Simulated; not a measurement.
# CuO4N4H6, PBE: a self-consistent calculation at fixed positions

Program: an electronic-structure code (development build), plane waves with its own PAW datasets. The cell is disordered. It was generated, and needn't be a real material.

## Input

Lengths are in Å, energies in eV and positions fractional. Keys for the starting density, mixing and convergence are left out.

```yaml
crystal:
  lattice:
    - [6.053437, -1.757682, -0.718003]
    - [0.140474, 6.009469, -0.726331]
    - [-0.409076, 0.915135, 4.337727]
  atoms:
    - { symbol: Cu, position: [0.289609, 0.482104, 0.428024] }
    - { symbol: O, position: [0.922507, 0.031269, 0.143934] }
    - { symbol: O, position: [0.461711, 0.877066, 0.778339] }
    - { symbol: O, position: [0.552363, 0.165254, 0.456126] }
    - { symbol: O, position: [0.834621, 0.453657, 0.394441] }
    - { symbol: "N", position: [0.164765, 0.026161, 0.616031] }
    - { symbol: "N", position: [0.658489, 0.618411, 0.962174] }
    - { symbol: "N", position: [0.999817, 0.591893, 0.873706] }
    - { symbol: "N", position: [0.664765, 0.8375, 0.408126] }
    - { symbol: H, position: [0.636024, 0.303201, 0.858762] }
    - { symbol: H, position: [0.03129, 0.756513, 0.341693] }
    - { symbol: H, position: [0.408706, 0.339969, 0.985909] }
    - { symbol: H, position: [0.908825, 0.882719, 0.779347] }
    - { symbol: H, position: [0.627865, 0.087209, 0.096772] }
    - { symbol: H, position: [0.288038, 0.887039, 0.214308] }
kpoints:
  mp_grid: { grid: [3, 3, 4], shift: [0.0, 0.5, 0.5] }
magnetization:
  spin_polarized: false
scf:
  occupations: { method: fermi_dirac }
  lower_state_search: "off"
hamiltonian:
  pseudopotentials: { kind: paw }
  xc: pbe
basis:
  ecutwfc: 420
```

## Result

- Free energy: -10481.2221 eV per cell, -698.7481 eV per atom (its zero depends on the PAW datasets)
- Energy extrapolated to zero smearing: -10481.0375 eV per cell
- Valence electrons: 69
- k-points at the start of the run: 18
- Spin: not polarised

Electrons near each atom are the smooth valence density's integral over a sphere (radii in Å: Cu 1.40, O 0.95, N 1.02, H 0.66). The spheres may overlap, only waves up to 11 Å⁻¹ are summed, and the values aren't ionic charges.

| Atom | Electrons |
|---|---|
| Cu 1 | 17.69 |
| O 2 | 5.20 |
| O 3 | 5.18 |
| O 4 | 5.17 |
| O 5 | 5.16 |
| N 6 | 4.07 |
| N 7 | 4.07 |
| N 8 | 4.07 |
| N 9 | 4.05 |
| H 10 | 0.39 |
| H 11 | 0.36 |
| H 12 | 0.41 |
| H 13 | 0.37 |
| H 14 | 0.37 |
| H 15 | 0.36 |

Long-wave Fourier components of the smooth valence density, as its integral over the cell times exp(-iG·r), in electrons:

| h k l | d, Å | Re | Im |
|---|---|---|---|
| 1 0 0 | 5.976 | -5.61 | -5.08 |
| 0 1 0 | 5.877 | -9.43 | 2.90 |
| 1 -1 0 | 4.762 | 2.32 | 9.81 |
| 0 0 1 | 4.304 | -17.6 | -6.75 |
| 1 0 -1 | 3.980 | 5.95 | 15.5 |
| 1 1 0 | 3.785 | -2.87 | 9.94 |
| 1 -1 -1 | 3.599 | -7.56 | -2.67 |
| 0 1 1 | 3.515 | 4.00 | 13.5 |
| 0 1 -1 | 3.431 | 15.4 | 0.24 |
| 1 0 1 | 3.149 | 7.66 | 10.3 |
| 1 1 -1 | 3.057 | -8.82 | -7.66 |
| 2 0 0 | 2.988 | -5.88 | 5.24 |
| 2 -1 0 | 2.946 | 14.9 | -10.1 |
| 0 2 0 | 2.938 | 21.6 | 1.64 |

This state isn't known to be the ground state.
